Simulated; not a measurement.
# Si6Eu3Au6, a composed functional: a self-consistent calculation at fixed positions

Program: an electronic-structure code (development build), plane waves with its own PAW datasets. The cell is a slab in vacuum. It was generated, and needn't be a real material.

## Input

Lengths are in Å, energies in eV and positions fractional. Keys for the starting density, mixing and convergence are left out.

```yaml
crystal:
  lattice:
    - [4.513022, 0.0, 0.0]
    - [2.225982, 5.579543, 0.0]
    - [0.0, 0.0, 23.656852]
  atoms:
    - { symbol: Si, position: [0.358578, 0.264136, 0.048325] }
    - { symbol: Si, position: [0.213629, 0.614457, 0.207586] }
    - { symbol: Si, position: [0.043431, 0.932855, 0.383694] }
    - { symbol: Si, position: [0.548498, 0.904544, 0.08356] }
    - { symbol: Si, position: [0.379995, 0.195982, 0.257286] }
    - { symbol: Si, position: [0.187015, 0.566109, 0.427643] }
    - { symbol: Eu, position: [0.899465, 0.265235, 0.156918] }
    - { symbol: Eu, position: [0.698165, 0.572471, 0.317778] }
    - { symbol: Eu, position: [0.548269, 0.852829, 0.488436] }
    - { symbol: Au, position: [0.10929, 0.697336, 0.102911] }
    - { symbol: Au, position: [0.056198, 0.990974, 0.26718] }
    - { symbol: Au, position: [0.893912, 0.292958, 0.455647] }
    - { symbol: Au, position: [0.785143, 0.531839, 0.014436] }
    - { symbol: Au, position: [0.602499, 0.848577, 0.186167] }
    - { symbol: Au, position: [0.489419, 0.147216, 0.371193] }
kpoints:
  mp_grid: { grid: [4, 3, 1], shift: [0.5, 0.5, 0.0] }
magnetization:
  spin_polarized: false
scf:
  occupations: { method: fermi_dirac, width: 0.125 }
  lower_state_search: "off"
hamiltonian:
  pseudopotentials: { kind: paw }
  xc:
    exchange: { pbe: { weight: 1.0, kappa: 1.214, mu: 0.1503 } }
    correlation: pbesol
basis:
  ecutwfc: 420
```

## Result

- Free energy: -108192.7279 eV per cell, -7212.8485 eV per atom (its zero depends on the PAW datasets)
- Energy extrapolated to zero smearing: -108190.9312 eV per cell
- Valence electrons: 189
- k-points at the start of the run: 6
- Spin: not polarised

Electrons near each atom are the smooth valence density's integral over a sphere (radii in Å: Si 1.40, Eu 1.40, Au 1.40). The spheres may overlap, only waves up to 11 Å⁻¹ are summed, and the values aren't ionic charges.

| Atom | Electrons |
|---|---|
| Si 1 | 3.20 |
| Si 2 | 3.35 |
| Si 3 | 3.47 |
| Si 4 | 3.60 |
| Si 5 | 3.51 |
| Si 6 | 3.29 |
| Eu 7 | 14.70 |
| Eu 8 | 14.65 |
| Eu 9 | 14.70 |
| Au 10 | 17.94 |
| Au 11 | 18.07 |
| Au 12 | 17.82 |
| Au 13 | 17.70 |
| Au 14 | 18.01 |
| Au 15 | 17.94 |

Long-wave Fourier components of the smooth valence density, as its integral over the cell times exp(-iG·r), in electrons:

| h k l | d, Å | Re | Im |
|---|---|---|---|
| 0 0 1 | 23.657 | -4.81 | -114 |
| 0 0 2 | 11.828 | 6.90 | -2.63 |
| 0 0 3 | 7.886 | -12.7 | -30.9 |
| 0 0 4 | 5.914 | 9.03 | 9.08 |
| 0 1 0 | 5.580 | 5.24 | 7.48 |
| 0 1 1 | 5.431 | -18.6 | 6.25 |
| 0 1 -1 | 5.431 | -27.0 | 35.9 |
| 0 1 2 | 5.046 | -0.38 | 2.13 |
| 0 1 -2 | 5.046 | -51.0 | -7.90 |
| 0 0 5 | 4.731 | -5.61 | -7.60 |
| 0 1 3 | 4.555 | -29.7 | 9.21 |
| 0 1 -3 | 4.555 | -11.6 | -23.7 |
| 1 0 0 | 4.192 | 6.45 | 32.2 |
| 1 1 0 | 4.176 | -12.0 | -34.4 |

This state isn't known to be the ground state.
